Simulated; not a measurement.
# Li2Pt2, r2SCAN: a self-consistent calculation at fixed positions

Program: an electronic-structure code (development build), plane waves with its own PAW datasets. The cell is a known structure type with other elements put in, at an estimated volume. It was generated, and needn't be a real material.

## Input

Lengths are in Å, energies in eV and positions fractional. Keys for the starting density, mixing and convergence are left out.

```yaml
crystal:
  lattice:
    - [4.757693, 5.502202, 0.0]
    - [4.757693, -5.502202, 0.0]
    - [1.259073, 0.0, -5.192478]
  atoms:
    - { symbol: Li, position: [0.375, 0.625, 0.75] }
    - { symbol: Li, position: [0.625, 0.375, 0.25] }
    - { symbol: Pt, position: [0.0, 0.0, 0.0] }
    - { symbol: Pt, position: [0.0, 0.0, 0.5] }
kpoints:
  mp_grid: { grid: [3, 3, 4], shift: [0.5, 0.5, 0.0] }
magnetization:
  spin_polarized: false
scf:
  occupations: { method: fermi_dirac }
  lower_state_search: "off"
hamiltonian:
  pseudopotentials: { kind: paw }
  xc: r2scan
basis:
  ecutwfc: 500
```

## Result

- Free energy: -25477.1422 eV per cell, -6369.2855 eV per atom (its zero depends on the PAW datasets)
- Energy extrapolated to zero smearing: -25477.0600 eV per cell
- Valence electrons: 42
- k-points at the start of the run: 14
- Spin: not polarised

Electrons near each atom are the smooth valence density's integral over a sphere (radii in Å: Li 1.40, Pt 1.40). The spheres may overlap, only waves up to 11 Å⁻¹ are summed, and the values aren't ionic charges.

| Atom | Electrons |
|---|---|
| Li 1 | 2.09 |
| Li 2 | 2.09 |
| Pt 3 | 16.68 |
| Pt 4 | 16.68 |

Long-wave Fourier components of the smooth valence density, as its integral over the cell times exp(-iG·r), in electrons:

| h k l | d, Å | Re | Im |
|---|---|---|---|
| 0 1 0 | 7.080 | 29.6 | 0.00 |
| 1 0 0 | 7.080 | 29.6 | 0.00 |
| 1 -1 0 | 5.502 | 31.0 | 0.00 |
| 1 1 0 | 4.624 | 32.8 | 0.00 |
| 0 1 1 | 4.602 | -2.76 | 0.00 |
| 1 0 1 | 4.602 | 2.76 | 0.00 |
| 0 1 -1 | 3.868 | 2.66 | 0.00 |
| 1 0 -1 | 3.868 | -2.66 | 0.00 |
| 1 -1 1 | 3.776 | -3.70 | 0.00 |
| 1 -1 -1 | 3.776 | 3.70 | 0.00 |
| 0 2 0 | 3.540 | 24.7 | 0.00 |
| 2 0 0 | 3.540 | 24.7 | 0.00 |
| 1 -2 0 | 3.410 | 26.3 | 0.00 |
| 2 -1 0 | 3.410 | 26.3 | 0.00 |

This state isn't known to be the ground state.
